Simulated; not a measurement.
# Sr4Sn4, a composed functional: a self-consistent calculation at fixed positions

Program: an electronic-structure code (development build), plane waves with its own PAW datasets. The cell is strained, with displaced atoms. It was generated, and needn't be a real material.

## Input

Lengths are in Å, energies in eV and positions fractional. Keys for the starting density, mixing and convergence are left out.

```yaml
crystal:
  lattice:
    - [5.046222, -0.002272, -0.004597]
    - [2.529922, -5.987099, -4.505296]
    - [-2.521715, 5.988299, -4.502301]
  atoms:
    - { symbol: Sr, position: [0.116204, 0.739677, 0.987196] }
    - { symbol: Sr, position: [0.10421, 0.267935, 0.501815] }
    - { symbol: Sr, position: [0.903632, 0.751747, 0.500761] }
    - { symbol: Sr, position: [0.837821, 0.244334, 0.966896] }
    - { symbol: Sn, position: [0.402903, 0.433849, 0.295129] }
    - { symbol: Sn, position: [0.430897, 0.970883, 0.798359] }
    - { symbol: Sn, position: [0.616656, 0.042085, 0.20012] }
    - { symbol: Sn, position: [0.589223, 0.554543, 0.673553] }
kpoints:
  mp_grid: { grid: [4, 3, 3], shift: [0.0, 0.0, 0.0] }
magnetization:
  spin_polarized: false
scf:
  occupations: { method: fermi_dirac }
  lower_state_search: "off"
hamiltonian:
  pseudopotentials: { kind: paw }
  xc: { exchange: rpw86, correlation: none }
basis:
  ecutwfc: 420
```

## Result

- Free energy: -38125.5952 eV per cell, -4765.6994 eV per atom (its zero depends on the PAW datasets)
- Energy extrapolated to zero smearing: -38125.5537 eV per cell
- Valence electrons: 96
- k-points at the start of the run: 19
- Spin: not polarised

Electrons near each atom are the smooth valence density's integral over a sphere (radii in Å: Sr 1.40, Sn 1.40). The spheres may overlap, only waves up to 11 Å⁻¹ are summed, and the values aren't ionic charges.

| Atom | Electrons |
|---|---|
| Sr 1 | 8.03 |
| Sr 2 | 8.08 |
| Sr 3 | 8.06 |
| Sr 4 | 8.05 |
| Sn 5 | 12.43 |
| Sn 6 | 12.40 |
| Sn 7 | 12.38 |
| Sn 8 | 12.45 |

Long-wave Fourier components of the smooth valence density, as the integral over the cell of the density times exp(-iG·r), in electrons:

| h k l | d, Å | Re | Im |
|---|---|---|---|
| 0 0 1 | 7.199 | -1.91 | 1.66 |
| 0 1 0 | 7.197 | 0.06 | -1.82 |
| 0 1 -1 | 5.987 | 28.3 | -1.51 |
| 1 1 -1 | 4.652 | -22.2 | 4.42 |
| 1 0 0 | 4.649 | -16.5 | 3.26 |
| 0 1 1 | 4.504 | 3.26 | 0.01 |
| 1 1 0 | 4.406 | -0.84 | 6.14 |
| 1 0 -1 | 4.399 | -0.50 | 1.45 |
| 0 1 -2 | 3.649 | -6.97 | -0.32 |
| 0 2 -1 | 3.648 | -4.42 | -1.47 |
| 0 0 2 | 3.599 | -7.60 | 0.09 |
| 0 2 0 | 3.599 | 9.09 | -0.12 |
| 1 2 -1 | 3.550 | 1.21 | 2.31 |
| 1 0 1 | 3.547 | -1.40 | 0.96 |

This state isn't known to be the ground state.
